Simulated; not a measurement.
# H4Ti2Ni2, HSE06: a self-consistent calculation at fixed positions

Program: an electronic-structure code (development build), plane waves with its own PAW datasets. The cell is a known structure type with other elements put in, at an estimated volume. It was generated, and needn't be a real material.

## Input

Lengths are in Å, energies in eV and positions fractional. Keys for the starting density, mixing and convergence are left out.

```yaml
crystal:
  lattice:
    - [4.730755, 0.0, 0.0]
    - [-0.579276, 4.68402, 0.0]
    - [0.0, 0.0, 2.848702]
  atoms:
    - { symbol: H, position: [0.0, 0.0, 0.0] }
    - { symbol: Ti, position: [0.274, 0.231, 0.5] }
    - { symbol: Ti, position: [0.726, 0.769, 0.5] }
    - { symbol: H, position: [0.5, 0.0, 0.0] }
    - { symbol: H, position: [0.0, 0.5, 0.5] }
    - { symbol: H, position: [0.5, 0.5, 0.0] }
    - { symbol: Ni, position: [0.2, 0.736, 0.0] }
    - { symbol: Ni, position: [0.8, 0.264, 0.0] }
kpoints:
  mp_grid: { grid: [2, 2, 4], shift: [0, 0, 0] }
magnetization:
  spin_polarized: false
scf:
  occupations: { method: gaussian, width: 0.236 }
hamiltonian:
  pseudopotentials: { kind: paw }
  xc: hse06
basis:
  ecutwfc: 420
```

## Result

The hybrid ran on the mesh above. Its free energy and density were then corrected to a 4×4×6 mesh, by adding the change that a PBE run showed between the two meshes.

- Free energy: -16739.4124 eV per cell, -2092.4265 eV per atom (its zero depends on the PAW datasets)
- Valence electrons: 64
- k-points at the start of the run: 12
- Spin: not polarised

Electrons near each atom are the smooth valence density's integral over a sphere (radii in Å: H 0.66, Ti 1.40, Ni 1.38). The spheres may overlap, only waves up to 11 Å⁻¹ are summed, and the values aren't ionic charges.

| Atom | Electrons |
|---|---|
| H 1 | 0.74 |
| Ti 2 | 11.00 |
| Ti 3 | 11.00 |
| H 4 | 0.70 |
| H 5 | 0.67 |
| H 6 | 0.68 |
| Ni 7 | 18.05 |
| Ni 8 | 18.05 |

Long-wave Fourier components of the smooth valence density, as its integral over the cell times exp(-iG·r), in electrons:

| h k l | d, Å | Re | Im |
|---|---|---|---|
| 1 0 0 | 4.695 | 7.03 | 0.00 |
| 0 1 0 | 4.684 | -0.54 | 0.00 |
| 1 -1 0 | 3.540 | -12.8 | 0.00 |
| 1 1 0 | 3.130 | 10.7 | 0.00 |
| 0 0 1 | 2.849 | 14.1 | 0.00 |
| 1 0 1 | 2.436 | 8.25 | 0.00 |
| 1 0 -1 | 2.436 | 8.25 | 0.00 |
| 0 1 1 | 2.434 | -2.48 | 0.00 |
| 0 1 -1 | 2.434 | -2.48 | 0.00 |
| 2 0 0 | 2.348 | -28.3 | 0.00 |
| 0 2 0 | 2.342 | -32.6 | 0.00 |
| 1 -1 1 | 2.219 | -31.6 | 0.00 |
| 1 -1 -1 | 2.219 | -31.6 | 0.00 |
| 2 -1 0 | 2.210 | -16.2 | 0.00 |

This state isn't known to be the ground state.
